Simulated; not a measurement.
# Se2CrK, HSE06: a self-consistent calculation at fixed positions

Program: an electronic-structure code (development build), plane waves with its own PAW datasets. The cell matches entry 4004049 of the Crystallography Open Database, at 1.046 times its volume per atom.

## Input

Lengths are in Å, energies in eV and positions fractional. Keys for the starting density, mixing and convergence are left out.

```yaml
crystal:
  lattice:
    - [0.0, 3.858917, 0.0]
    - [3.342239, -1.929458, 0.0]
    - [-1.112479, 1.929458, -7.504442]
  atoms:
    - { symbol: Se, position: [0.77273, 0.72715, 0.18169] }
    - { symbol: Se, position: [0.22727, 0.27285, 0.81831] }
    - { symbol: Cr, position: [0.5, 0.0, 0.0], spin: 3.0 }
    - { symbol: K, position: [0.0, 0.5, 0.5] }
kpoints:
  mp_grid: { grid: [3, 3, 1], shift: [0, 0, 0] }
magnetization:
  spin_polarized: true
scf:
  occupations: { method: fermi_dirac, width: 0.0718 }
hamiltonian:
  pseudopotentials: { kind: paw }
  xc: hse06
basis:
  ecutwfc: 420
```

## Result

The hybrid ran on the mesh above. Its free energy and density were then corrected to a 5×5×3 mesh, by adding the change that a PBE run showed between the two meshes.

- Free energy: -15860.7019 eV per cell, -3965.1755 eV per atom (its zero depends on the PAW datasets)
- Valence electrons: 55
- k-points at the start of the run: 5
- Spin: collinear
- Total spin moment of the cell: about 3.0 μB

Electrons near each atom are the smooth valence density's integral over a sphere (radii in Å: Se 1.40, Cr 1.40, K 1.40). The spheres may overlap, only waves up to 11 Å⁻¹ are summed, and the values aren't ionic charges. The spin moments are the program's own, from other spheres that don't overlap.

| Atom | Electrons | Spin moment, μB |
|---|---|---|
| Se 1 | 15.13 | -0.16 |
| Se 2 | 15.13 | -0.16 |
| Cr 3 | 13.03 | 3.14 |
| K 4 | 7.85 | -0.01 |

Long-wave Fourier components of the smooth valence density, as the integral over the cell of the density times exp(-iG·r), in electrons:

| h k l | d, Å | Re | Im |
|---|---|---|---|
| 0 0 1 | 7.504 | 17.5 | 0.00 |
| 0 0 2 | 3.752 | 0.17 | 0.00 |
| 0 1 0 | 3.306 | 1.06 | 0.00 |
| 1 0 0 | 3.306 | -1.08 | 0.00 |
| 1 -1 1 | 3.306 | -1.08 | 0.00 |
| 1 0 1 | 3.204 | 6.84 | 0.00 |
| 1 -1 0 | 3.204 | 6.85 | 0.00 |
| 0 1 -1 | 3.204 | -6.85 | 0.00 |
| 0 1 1 | 2.874 | 31.8 | 0.00 |
| 1 0 -1 | 2.873 | -31.7 | 0.00 |
| 1 -1 2 | 2.873 | -31.7 | 0.00 |
| 1 0 2 | 2.684 | 9.11 | 0.00 |
| 1 -1 -1 | 2.684 | 9.11 | 0.00 |
| 0 1 -2 | 2.683 | -9.10 | 0.00 |

This state isn't known to be the ground state. The atoms' spin moments are those before the correction to the finer mesh.
